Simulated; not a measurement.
# Mn2, a composed functional: a self-consistent calculation at fixed positions

Program: an electronic-structure code (development build), plane waves with its own PAW datasets. The system is an isolated atom, molecule or cluster in a periodic box.

## Input

Lengths are in Å, energies in eV and positions fractional. Keys for the starting density, mixing and convergence are left out.

```yaml
crystal:
  lattice:
    - [13.951363, 0.0, 0.0]
    - [0.0, 11.72788, 0.0]
    - [0.0, 0.0, 10.140545]
  atoms:
    - { symbol: Mn, position: [0.347326, 0.818136, 0.308046] }
    - { symbol: Mn, position: [0.543028, 0.896919, 0.435434] }
kpoints:
  mp_grid: { grid: [1, 1, 1], shift: [0.0, 0.0, 0.0] }
magnetization:
  spin_polarized: false
scf:
  occupations: { method: fermi_dirac }
  lower_state_search: "off"
hamiltonian:
  pseudopotentials: { kind: paw }
  xc:
    exchange: { pbe: { weight: 1.0, kappa: 1.298, mu: 0.1064 } }
    correlation: lda
basis:
  ecutwfc: 420
```

## Result

- Free energy: -7757.3740 eV per cell, -3878.6870 eV per atom (its zero depends on the PAW datasets)
- Energy extrapolated to zero smearing: -7756.8180 eV per cell
- Valence electrons: 30
- k-points at the start of the run: 1
- Spin: not polarised

Electrons near each atom are the smooth valence density's integral over a sphere (radii in Å: Mn 1.40). The spheres may overlap, only waves up to 11 Å⁻¹ are summed, and the values aren't ionic charges.

| Atom | Electrons |
|---|---|
| Mn 1 | 13.74 |
| Mn 2 | 13.74 |

Long-wave Fourier components of the smooth valence density, as its integral over the cell times exp(-iG·r), in electrons:

| h k l | d, Å | Re | Im |
|---|---|---|---|
| 1 0 0 | 13.951 | -22.7 | -8.13 |
| 0 1 0 | 11.728 | 17.6 | 22.0 |
| 0 0 1 | 10.140 | -18.4 | -19.1 |
| 1 1 0 | 8.977 | -6.08 | -17.7 |
| 1 -1 0 | 8.977 | -22.6 | 13.9 |
| 1 0 1 | 8.203 | 6.17 | 13.8 |
| 1 0 -1 | 8.203 | 24.6 | -12.2 |
| 0 1 1 | 7.671 | 2.90 | -22.2 |
| 0 1 -1 | 7.671 | -27.5 | -2.46 |
| 2 0 0 | 6.976 | 7.34 | 6.05 |
| 1 1 1 | 6.722 | -3.94 | 7.66 |
| 1 1 -1 | 6.722 | 22.2 | 10.3 |
| 1 -1 1 | 6.722 | 19.2 | 5.00 |
| 1 -1 -1 | 6.722 | 5.81 | -26.7 |

This state isn't known to be the ground state.
